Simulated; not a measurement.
# WCs2Bi6, PBEsol: a self-consistent calculation at fixed positions

Program: an electronic-structure code (development build), plane waves with its own PAW datasets. The cell is a known structure type with other elements put in, at an estimated volume. It was generated, and needn't be a real material.

## Input

Lengths are in Å, energies in eV and positions fractional. Keys for the starting density, mixing and convergence are left out.

```yaml
crystal:
  lattice:
    - [0.0, 5.282646, 5.282646]
    - [5.282646, 0.0, 5.282646]
    - [5.282646, 5.282646, 0.0]
  atoms:
    - { symbol: W, position: [0.0, 0.0, 0.0] }
    - { symbol: Cs, position: [0.25, 0.25, 0.25] }
    - { symbol: Cs, position: [0.75, 0.75, 0.75] }
    - { symbol: Bi, position: [0.2312, 0.7688, 0.7688] }
    - { symbol: Bi, position: [0.7688, 0.2312, 0.7688] }
    - { symbol: Bi, position: [0.7688, 0.2312, 0.2312] }
    - { symbol: Bi, position: [0.2312, 0.7688, 0.2312] }
    - { symbol: Bi, position: [0.7688, 0.7688, 0.2312] }
    - { symbol: Bi, position: [0.2312, 0.2312, 0.7688] }
kpoints:
  mp_grid: { grid: [3, 3, 3], shift: [0.0, 0.0, 0.0] }
magnetization:
  spin_polarized: false
scf:
  occupations: { method: fermi_dirac }
  lower_state_search: "off"
hamiltonian:
  pseudopotentials: { kind: paw }
  xc: pbesol
basis:
  ecutwfc: 420
```

## Result

- Free energy: -94873.8100 eV per cell, -10541.5344 eV per atom (its zero depends on the PAW datasets)
- Energy extrapolated to zero smearing: -94873.7400 eV per cell
- Valence electrons: 122
- k-points at the start of the run: 4
- Spin: not polarised

Electrons near each atom are the smooth valence density's integral over a sphere (radii in Å: W 1.40, Cs 1.40, Bi 1.40). The spheres may overlap, only waves up to 11 Å⁻¹ are summed, and the values aren't ionic charges.

| Atom | Electrons |
|---|---|
| W 1 | 13.60 |
| Cs 2 | 6.73 |
| Cs 3 | 6.73 |
| Bi 4 | 13.00 |
| Bi 5 | 13.00 |
| Bi 6 | 13.00 |
| Bi 7 | 13.00 |
| Bi 8 | 13.00 |
| Bi 9 | 13.00 |

Long-wave Fourier components of the smooth valence density, as its integral over the cell times exp(-iG·r), in electrons:

| h k l | d, Å | Re | Im |
|---|---|---|---|
| 0 0 1 | 6.100 | 20.7 | 0.00 |
| 0 1 0 | 6.100 | 20.7 | 0.00 |
| 1 0 0 | 6.100 | 20.7 | 0.00 |
| 1 1 1 | 6.100 | 20.7 | 0.00 |
| 0 1 1 | 5.283 | 23.7 | 0.00 |
| 1 0 1 | 5.283 | 23.7 | 0.00 |
| 1 1 0 | 5.283 | 23.7 | 0.00 |
| 0 1 -1 | 3.735 | -0.45 | 0.00 |
| 1 0 -1 | 3.735 | -0.45 | 0.00 |
| 1 1 2 | 3.735 | -0.45 | 0.00 |
| 1 -1 0 | 3.735 | -0.45 | 0.00 |
| 1 2 1 | 3.735 | -0.45 | 0.00 |
| 2 1 1 | 3.735 | -0.45 | 0.00 |
| 1 1 -1 | 3.186 | 6.10 | 0.00 |

This state isn't known to be the ground state.
